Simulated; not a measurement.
# Zr2Au, PBE: a self-consistent calculation at fixed positions

Program: an electronic-structure code (development build), plane waves with its own PAW datasets. The cell matches entry 1510330 of the Crystallography Open Database, at 0.970 times its volume per atom.

## Input

Lengths are in Å, energies in eV and positions fractional. Keys for the starting density, mixing and convergence are left out.

```yaml
crystal:
  lattice:
    - [0.0, 3.239194, 0.0]
    - [3.239194, 0.0, 0.0]
    - [1.619597, 1.619597, -5.692349]
  atoms:
    - { symbol: Zr, position: [0.34, 0.34, 0.32] }
    - { symbol: Zr, position: [0.66, 0.66, 0.68] }
    - { symbol: Au, position: [0.0, 0.0, 0.0] }
kpoints:
  mp_grid: { grid: [6, 6, 3], shift: [0.5, 0.5, 0.0] }
magnetization:
  spin_polarized: false
scf:
  occupations: { method: fermi_dirac }
  lower_state_search: "off"
hamiltonian:
  pseudopotentials: { kind: paw }
  xc: pbe
basis:
  ecutwfc: 420
```

## Result

- Free energy: -21518.2172 eV per cell, -7172.7391 eV per atom (its zero depends on the PAW datasets)
- Energy extrapolated to zero smearing: -21518.1940 eV per cell
- Valence electrons: 43
- k-points at the start of the run: 33
- Spin: not polarised

Electrons near each atom are the smooth valence density's integral over a sphere (radii in Å: Zr 1.40, Au 1.40). The spheres may overlap, only waves up to 11 Å⁻¹ are summed, and the values aren't ionic charges.

| Atom | Electrons |
|---|---|
| Zr 1 | 10.10 |
| Zr 2 | 10.10 |
| Au 3 | 18.03 |

Long-wave Fourier components of the smooth valence density, as its integral over the cell times exp(-iG·r), in electrons:

| h k l | d, Å | Re | Im |
|---|---|---|---|
| 0 0 1 | 5.692 | 8.18 | 0.00 |
| 0 1 0 | 3.115 | 5.52 | 0.00 |
| 0 1 1 | 3.115 | 5.52 | 0.00 |
| 1 0 0 | 3.115 | 5.52 | 0.00 |
| 1 0 1 | 3.115 | 5.52 | 0.00 |
| 0 0 2 | 2.846 | 4.18 | 0.00 |
| 0 1 2 | 2.464 | 18.4 | 0.00 |
| 0 1 -1 | 2.464 | 18.4 | 0.00 |
| 1 0 2 | 2.464 | 18.4 | 0.00 |
| 1 0 -1 | 2.464 | 18.4 | 0.00 |
| 1 1 1 | 2.291 | 16.7 | 0.00 |
| 1 -1 0 | 2.291 | 16.7 | 0.00 |
| 1 1 0 | 2.125 | 4.75 | 0.00 |
| 1 1 2 | 2.125 | 4.76 | 0.00 |

This state isn't known to be the ground state.
